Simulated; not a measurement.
# F6Cr2K2, a composed functional: a self-consistent calculation at fixed positions

Program: an electronic-structure code (development build), plane waves with its own PAW datasets. The cell is strained, with displaced atoms. It was generated, and needn't be a real material.

## Input

Lengths are in Å, energies in eV and positions fractional. Keys for the starting density, mixing and convergence are left out.

```yaml
crystal:
  lattice:
    - [-0.331835, 5.697953, -0.011681]
    - [2.586713, 2.851696, 4.138855]
    - [2.628512, 2.87159, -4.178935]
  atoms:
    - { symbol: F, position: [0.904188, 0.269046, 0.272993] }
    - { symbol: F, position: [0.982904, 0.796266, 0.805145] }
    - { symbol: F, position: [0.486407, 0.236115, 0.786447] }
    - { symbol: F, position: [0.478572, 0.827033, 0.253673] }
    - { symbol: F, position: [0.458846, 0.248975, 0.261097] }
    - { symbol: F, position: [0.595474, 0.705871, 0.663752] }
    - { symbol: Cr, position: [0.486695, 0.497773, 0.561204] }
    - { symbol: K, position: [0.959835, 0.275321, 0.799385] }
    - { symbol: K, position: [0.998116, 0.732397, 0.254073] }
    - { symbol: Cr, position: [0.556084, 0.935644, 0.983571] }
kpoints:
  mp_grid: { grid: [5, 4, 4], shift: [0.0, 0.0, 0.5] }
magnetization:
  spin_polarized: false
scf:
  occupations: { method: fermi_dirac, width: 0.0123 }
  lower_state_search: "off"
hamiltonian:
  pseudopotentials: { kind: paw }
  xc:
    exchange: { pbe: { weight: 1.0, kappa: 1.019, mu: 0.1525 } }
    correlation: { pbe: { weight: 1.0, beta: 0.0881 } }
basis:
  ecutwfc: 420
```

## Result

- Free energy: -14551.6016 eV per cell, -1455.1602 eV per atom (its zero depends on the PAW datasets)
- Energy extrapolated to zero smearing: -14551.5963 eV per cell
- Valence electrons: 88
- k-points at the start of the run: 40
- Spin: not polarised

Electrons near each atom are the smooth valence density's integral over a sphere (radii in Å: F 0.96, Cr 1.40, K 1.40). The spheres may overlap, only waves up to 11 Å⁻¹ are summed, and the values aren't ionic charges.

| Atom | Electrons |
|---|---|
| F 1 | 6.78 |
| F 2 | 6.77 |
| F 3 | 6.72 |
| F 4 | 6.85 |
| F 5 | 6.72 |
| F 6 | 6.82 |
| Cr 7 | 14.47 |
| K 8 | 7.88 |
| K 9 | 7.89 |
| Cr 10 | 14.97 |

Long-wave Fourier components of the smooth valence density, as its integral over the cell times exp(-iG·r), in electrons:

| h k l | d, Å | Re | Im |
|---|---|---|---|
| 1 0 1 | 4.712 | 1.27 | -0.19 |
| 1 1 0 | 4.691 | -3.06 | 1.60 |
| 0 0 1 | 4.633 | 1.51 | 3.75 |
| 0 1 0 | 4.588 | 0.07 | 3.09 |
| 0 1 -1 | 4.159 | 21.2 | 5.94 |
| 1 0 0 | 4.083 | -20.9 | 9.25 |
| 1 1 1 | 3.870 | -19.6 | 6.76 |
| 1 1 -1 | 2.920 | -15.7 | 0.28 |
| 1 -1 1 | 2.907 | -16.5 | 14.4 |
| 2 1 1 | 2.850 | 20.3 | -6.57 |
| 1 0 2 | 2.848 | -14.5 | 11.9 |
| 1 2 0 | 2.818 | -17.1 | -6.62 |
| 0 1 1 | 2.769 | 16.5 | -2.89 |
| 1 -1 2 | 2.498 | 7.72 | -0.32 |

This state isn't known to be the ground state.
